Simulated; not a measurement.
# Mn2S4Cs4, r2SCAN: a self-consistent calculation at fixed positions

Program: an electronic-structure code (development build), plane waves with its own PAW datasets. The cell is strained, with displaced atoms. It was generated, and needn't be a real material.

## Input

Lengths are in Å, energies in eV and positions fractional. Keys for the starting density, mixing and convergence are left out.

```yaml
crystal:
  lattice:
    - [0.031128, 0.004787, 6.270938]
    - [7.470086, 0.040232, 0.03683]
    - [3.756008, 6.880802, -3.111911]
  atoms:
    - { symbol: Mn, position: [0.242676, 0.975239, 0.997516] }
    - { symbol: Mn, position: [0.739725, 0.02096, 0.974548] }
    - { symbol: S, position: [0.891307, 0.272264, 0.813675] }
    - { symbol: S, position: [0.101381, 0.714677, 0.198774] }
    - { symbol: S, position: [0.605891, 0.034915, 0.241282] }
    - { symbol: S, position: [0.406562, 0.938749, 0.791398] }
    - { symbol: Cs, position: [0.153826, 0.180616, 0.315776] }
    - { symbol: Cs, position: [0.851467, 0.836873, 0.699199] }
    - { symbol: Cs, position: [0.400627, 0.469428, 0.731208] }
    - { symbol: Cs, position: [0.645108, 0.51407, 0.247247] }
kpoints:
  mp_grid: { grid: [3, 3, 3], shift: [0.0, 0.0, 0.5] }
magnetization:
  spin_polarized: false
scf:
  occupations: { method: cold, width: 0.2582 }
  lower_state_search: "off"
hamiltonian:
  pseudopotentials: { kind: paw }
  xc: r2scan
basis:
  ecutwfc: 500
```

## Result

- Free energy: -34179.9644 eV per cell, -3417.9964 eV per atom (its zero depends on the PAW datasets)
- Energy extrapolated to zero smearing: -34179.9567 eV per cell
- Valence electrons: 90
- k-points at the start of the run: 14
- Spin: not polarised

Electrons near each atom are the smooth valence density's integral over a sphere (radii in Å: Mn 1.40, S 1.32, Cs 1.40). The spheres may overlap, only waves up to 11 Å⁻¹ are summed, and the values aren't ionic charges.

| Atom | Electrons |
|---|---|
| Mn 1 | 14.20 |
| Mn 2 | 14.34 |
| S 3 | 5.36 |
| S 4 | 5.29 |
| S 5 | 5.24 |
| S 6 | 5.36 |
| Cs 7 | 6.70 |
| Cs 8 | 6.72 |
| Cs 9 | 6.71 |
| Cs 10 | 6.70 |

Long-wave Fourier components of the smooth valence density, as its integral over the cell times exp(-iG·r), in electrons:

| h k l | d, Å | Re | Im |
|---|---|---|---|
| 0 0 1 | 6.863 | 27.1 | 2.17 |
| 0 1 1 | 6.590 | 23.7 | 4.42 |
| 0 1 0 | 6.532 | 28.1 | 0.06 |
| 1 0 0 | 5.707 | -2.11 | 1.70 |
| 1 0 -1 | 5.701 | 1.96 | 1.95 |
| 1 1 0 | 4.826 | 4.01 | 0.09 |
| 1 -1 -1 | 4.779 | -2.41 | -1.90 |
| 1 1 1 | 3.963 | 0.88 | 1.09 |
| 1 1 -1 | 3.933 | 8.88 | -2.90 |
| 1 -1 -2 | 3.933 | 0.39 | 2.73 |
| 0 1 2 | 3.920 | 32.3 | 6.60 |
| 1 -1 0 | 3.912 | -0.35 | -0.27 |
| 0 1 -1 | 3.883 | 23.9 | -1.85 |
| 0 2 1 | 3.735 | 6.81 | 2.44 |

This state isn't known to be the ground state.
